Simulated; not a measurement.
# N2Ti2I2, a composed functional: a self-consistent calculation at fixed positions

Program: an electronic-structure code (development build), plane waves with its own PAW datasets. The cell is strained, with displaced atoms. It was generated, and needn't be a real material.

## Input

Lengths are in Å, energies in eV and positions fractional. Keys for the starting density, mixing and convergence are left out.

```yaml
crystal:
  lattice:
    - [3.906831, 0.056154, -0.024958]
    - [0.050084, 3.458059, 0.025197]
    - [-0.056712, 0.064193, 9.112575]
  atoms:
    - { symbol: "N", position: [0.990061, 0.996821, 0.966717] }
    - { symbol: "N", position: [0.495271, 0.495171, 0.029635] }
    - { symbol: Ti, position: [0.001074, 0.511608, 0.07973], spin: 1.0 }
    - { symbol: Ti, position: [0.487988, 0.99523, 0.919143], spin: 1.0 }
    - { symbol: I, position: [0.990332, 0.000878, 0.314866] }
    - { symbol: I, position: [0.504827, 0.491952, 0.684106] }
kpoints:
  mp_grid: { grid: [3, 3, 1], shift: [0, 0, 0] }
magnetization:
  spin_polarized: true
scf:
  occupations: { method: methfessel_paxton, width: 0.2383 }
hamiltonian:
  pseudopotentials: { kind: paw }
  xc:
    exchange: hjs_pbesol
    correlation: pbesol
    exx: { coeff: 0.305, omega: 0.227 }
basis:
  ecutwfc: 420
```

## Result

The hybrid ran on the mesh above. Its free energy and density were then corrected to a 5×5×2 mesh, by adding the change that a PBEsol run showed between the two meshes.

- Free energy: -20662.2886 eV per cell, -3443.7148 eV per atom (its zero depends on the PAW datasets)
- Valence electrons: 68
- k-points at the start of the run: 5
- Spin: collinear, with every site's spin moment under 0.01 μB

Electrons near each atom are the smooth valence density's integral over a sphere (radii in Å: N 1.02, Ti 1.40, I 1.40). The spheres may overlap, only waves up to 11 Å⁻¹ are summed, and the values aren't ionic charges.

| Atom | Electrons |
|---|---|
| N 1 | 5.06 |
| N 2 | 5.06 |
| Ti 3 | 11.50 |
| Ti 4 | 11.53 |
| I 5 | 15.18 |
| I 6 | 15.18 |

Long-wave Fourier components of the smooth valence density, as its integral over the cell times exp(-iG·r), in electrons:

| h k l | d, Å | Re | Im |
|---|---|---|---|
| 0 0 1 | 9.111 | 16.2 | 0.14 |
| 0 0 2 | 4.556 | -0.39 | 0.13 |
| 1 0 0 | 3.905 | 0.00 | 0.55 |
| 1 0 -1 | 3.606 | -0.42 | 26.7 |
| 1 0 1 | 3.573 | 0.62 | -28.2 |
| 0 1 0 | 3.457 | 0.03 | 0.15 |
| 0 1 1 | 3.248 | 0.60 | -10.2 |
| 0 1 -1 | 3.216 | -0.53 | 11.9 |
| 0 0 3 | 3.037 | 26.0 | 0.40 |
| 1 0 -2 | 2.984 | -0.12 | -6.13 |
| 1 0 2 | 2.946 | 0.01 | 4.36 |
| 0 1 2 | 2.773 | -0.37 | 28.3 |
| 0 1 -2 | 2.735 | -0.09 | -26.5 |
| 1 1 0 | 2.627 | 11.4 | 0.97 |

This state isn't known to be the ground state.
